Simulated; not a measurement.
# Tl4Zr2S6H4O4Pb4Br4, r2SCAN: a self-consistent calculation at fixed positions

Program: an electronic-structure code (development build), plane waves with its own PAW datasets. The cell is a stack of two films. It was generated, and needn't be a real material.

## Input

Lengths are in Å, energies in eV and positions fractional. Keys for the starting density, mixing and convergence are left out.

```yaml
crystal:
  lattice:
    - [10.027459, -0.631224, 0.079664]
    - [-0.982783, 7.95628, 0.090457]
    - [0.070533, 0.111434, 8.788547]
  atoms:
    - { symbol: Tl, position: [0.045921, 0.032776, 0.342209] }
    - { symbol: Tl, position: [0.725423, 0.906008, 0.10318] }
    - { symbol: Tl, position: [0.376403, 0.712468, 0.322786] }
    - { symbol: Tl, position: [0.38549, 0.224403, 0.102783] }
    - { symbol: Zr, position: [0.716112, 0.381582, 0.329602] }
    - { symbol: Zr, position: [0.043323, 0.55174, 0.112066] }
    - { symbol: S, position: [0.578605, 0.085572, 0.340074] }
    - { symbol: S, position: [0.173163, 0.816162, 0.114394] }
    - { symbol: S, position: [0.163622, 0.406199, 0.319026] }
    - { symbol: S, position: [0.587124, 0.500509, 0.106105] }
    - { symbol: S, position: [0.894759, 0.652506, 0.319811] }
    - { symbol: S, position: [0.865549, 0.266423, 0.109541] }
    - { symbol: H, position: [0.666859, 0.867637, 0.820482] }
    - { symbol: H, position: [0.158575, 0.745985, 0.611032] }
    - { symbol: H, position: [0.386048, 0.349977, 0.840877] }
    - { symbol: H, position: [0.882128, 0.259079, 0.611914] }
    - { symbol: O, position: [0.736997, 0.933386, 0.833246] }
    - { symbol: O, position: [0.236975, 0.669408, 0.612476] }
    - { symbol: O, position: [0.31381, 0.438491, 0.833424] }
    - { symbol: O, position: [0.814597, 0.17833, 0.624401] }
    - { symbol: Pb, position: [0.358937, 0.746189, 0.853309] }
    - { symbol: Pb, position: [0.857654, 0.86603, 0.609945] }
    - { symbol: Pb, position: [0.687487, 0.249538, 0.827617] }
    - { symbol: Pb, position: [0.19806, 0.359036, 0.608067] }
    - { symbol: Br, position: [0.596213, 0.60285, 0.618464] }
    - { symbol: Br, position: [0.10594, 0.997898, 0.819136] }
    - { symbol: Br, position: [0.460563, 0.11867, 0.617481] }
    - { symbol: Br, position: [0.971328, 0.502652, 0.841813] }
kpoints:
  mp_grid: { grid: [2, 3, 2], shift: [0.0, 0.0, 0.5] }
magnetization:
  spin_polarized: false
scf:
  occupations: { method: fermi_dirac, width: 0.0472 }
  lower_state_search: "off"
hamiltonian:
  pseudopotentials: { kind: paw }
  xc: r2scan
basis:
  ecutwfc: 500
```

## Result

- Free energy: -120863.3478 eV per cell, -4316.5481 eV per atom (its zero depends on the PAW datasets)
- Energy extrapolated to zero smearing: -120863.3477 eV per cell
- Valence electrons: 224
- k-points at the start of the run: 6
- Spin: not polarised

Electrons near each atom are the smooth valence density's integral over a sphere (radii in Å: Tl 1.40, Zr 1.40, S 1.32, H 0.66, O 0.95, Pb 1.40, Br 1.40). The spheres may overlap, only waves up to 11 Å⁻¹ are summed, and the values aren't ionic charges.

| Atom | Electrons |
|---|---|
| Tl 1 | 11.15 |
| Tl 2 | 11.20 |
| Tl 3 | 11.17 |
| Tl 4 | 11.19 |
| Zr 5 | 9.76 |
| Zr 6 | 10.09 |
| S 7 | 5.25 |
| S 8 | 5.42 |
| S 9 | 5.36 |
| S 10 | 5.24 |
| S 11 | 5.37 |
| S 12 | 5.32 |
| H 13 | 1.59 |
| H 14 | 0.80 |
| H 15 | 0.77 |
| H 16 | 1.43 |
| O 17 | 5.98 |
| O 18 | 5.68 |
| O 19 | 5.68 |
| O 20 | 5.92 |
| Pb 21 | 11.73 |
| Pb 22 | 11.77 |
| Pb 23 | 11.79 |
| Pb 24 | 11.85 |
| Br 25 | 6.05 |
| Br 26 | 6.04 |
| Br 27 | 6.06 |
| Br 28 | 6.20 |

Long-wave Fourier components of the smooth valence density, as its integral over the cell times exp(-iG·r), in electrons:

| h k l | d, Å | Re | Im |
|---|---|---|---|
| 1 0 0 | 9.873 | 3.13 | 2.35 |
| 0 0 1 | 8.786 | 2.93 | 1.32 |
| 0 1 0 | 7.877 | -4.64 | -2.35 |
| 1 -1 0 | 6.801 | -10.3 | 17.5 |
| 1 0 1 | 6.628 | -7.49 | -2.73 |
| 1 0 -1 | 6.500 | -9.47 | 6.99 |
| 0 1 1 | 5.942 | -0.83 | 4.94 |
| 0 1 -1 | 5.790 | -3.93 | -3.57 |
| 1 1 0 | 5.667 | 14.2 | 26.1 |
| 1 -1 -1 | 5.402 | 1.77 | -7.64 |
| 1 -1 1 | 5.355 | -30.8 | -5.24 |
| 2 0 0 | 4.936 | -26.7 | 4.04 |
| 1 1 1 | 4.829 | -17.9 | 9.13 |
| 1 1 -1 | 4.698 | 7.42 | -0.37 |

This state isn't known to be the ground state.
